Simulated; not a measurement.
# IrF6Ba, a composed functional: a self-consistent calculation at fixed positions

Program: an electronic-structure code (development build), plane waves with its own PAW datasets. The cell matches entry 2016268 of the Crystallography Open Database, at 0.976 times its volume per atom.

## Input

Lengths are in Å, energies in eV and positions fractional. Keys for the starting density, mixing and convergence are left out.

```yaml
crystal:
  lattice:
    - [3.66895152, 2.11827448, 2.40829849]
    - [-3.66895152, 2.11827448, 2.40829849]
    - [0.0, -4.23653904, 2.40829849]
  atoms:
    - { symbol: Ir, position: [0.0, 0.0, 0.0] }
    - { symbol: F, position: [0.2369, 0.3236, 0.9315] }
    - { symbol: F, position: [0.9315, 0.2369, 0.3236] }
    - { symbol: F, position: [0.3236, 0.9315, 0.2369] }
    - { symbol: F, position: [0.7631, 0.6764, 0.0685] }
    - { symbol: F, position: [0.0685, 0.7631, 0.6764] }
    - { symbol: F, position: [0.6764, 0.0685, 0.7631] }
    - { symbol: Ba, position: [0.5, 0.5001, 0.5] }
kpoints:
  mp_grid: { grid: [4, 4, 4], shift: [0.0, 0.0, 0.0] }
magnetization:
  spin_polarized: false
scf:
  occupations: { method: cold, width: 0.0135 }
  lower_state_search: "off"
hamiltonian:
  pseudopotentials: { kind: paw }
  xc: { exchange: { b88: 0.17, slater: 0.83 }, correlation: lda }
basis:
  ecutwfc: 420
```

## Result

- Free energy: -22346.2014 eV per cell, -2793.2752 eV per atom (its zero depends on the PAW datasets)
- Energy extrapolated to zero smearing: -22346.2015 eV per cell
- Valence electrons: 69
- k-points at the start of the run: 36
- Spin: not polarised

Electrons near each atom are the smooth valence density's integral over a sphere (radii in Å: Ir 1.40, F 0.96, Ba 1.40). The spheres may overlap, only waves up to 11 Å⁻¹ are summed, and the values aren't ionic charges.

| Atom | Electrons |
|---|---|
| Ir 1 | 16.76 |
| F 2 | 6.72 |
| F 3 | 6.72 |
| F 4 | 6.72 |
| F 5 | 6.72 |
| F 6 | 6.72 |
| F 7 | 6.72 |
| Ba 8 | 7.30 |

Long-wave Fourier components of the smooth valence density, as its integral over the cell times exp(-iG·r), in electrons:

| h k l | d, Å | Re | Im |
|---|---|---|---|
| 0 1 0 | 4.772 | 14.0 | 0.00 |
| 1 0 0 | 4.772 | 14.0 | 0.00 |
| 0 0 1 | 4.772 | 14.0 | 0.00 |
| 0 1 -1 | 3.669 | 12.9 | 0.00 |
| 1 0 -1 | 3.669 | 12.9 | 0.00 |
| 1 -1 0 | 3.669 | 12.9 | 0.00 |
| 1 1 0 | 3.140 | 8.58 | 0.00 |
| 0 1 1 | 3.140 | 8.58 | 0.00 |
| 1 0 1 | 3.140 | 8.58 | 0.00 |
| 1 1 -1 | 2.909 | 15.4 | 0.00 |
| 1 -1 1 | 2.909 | 15.4 | 0.00 |
| 1 -1 -1 | 2.909 | 15.4 | 0.00 |
| 1 1 1 | 2.408 | -22.7 | 0.00 |
| 0 2 0 | 2.386 | 0.80 | 0.00 |

This state isn't known to be the ground state.
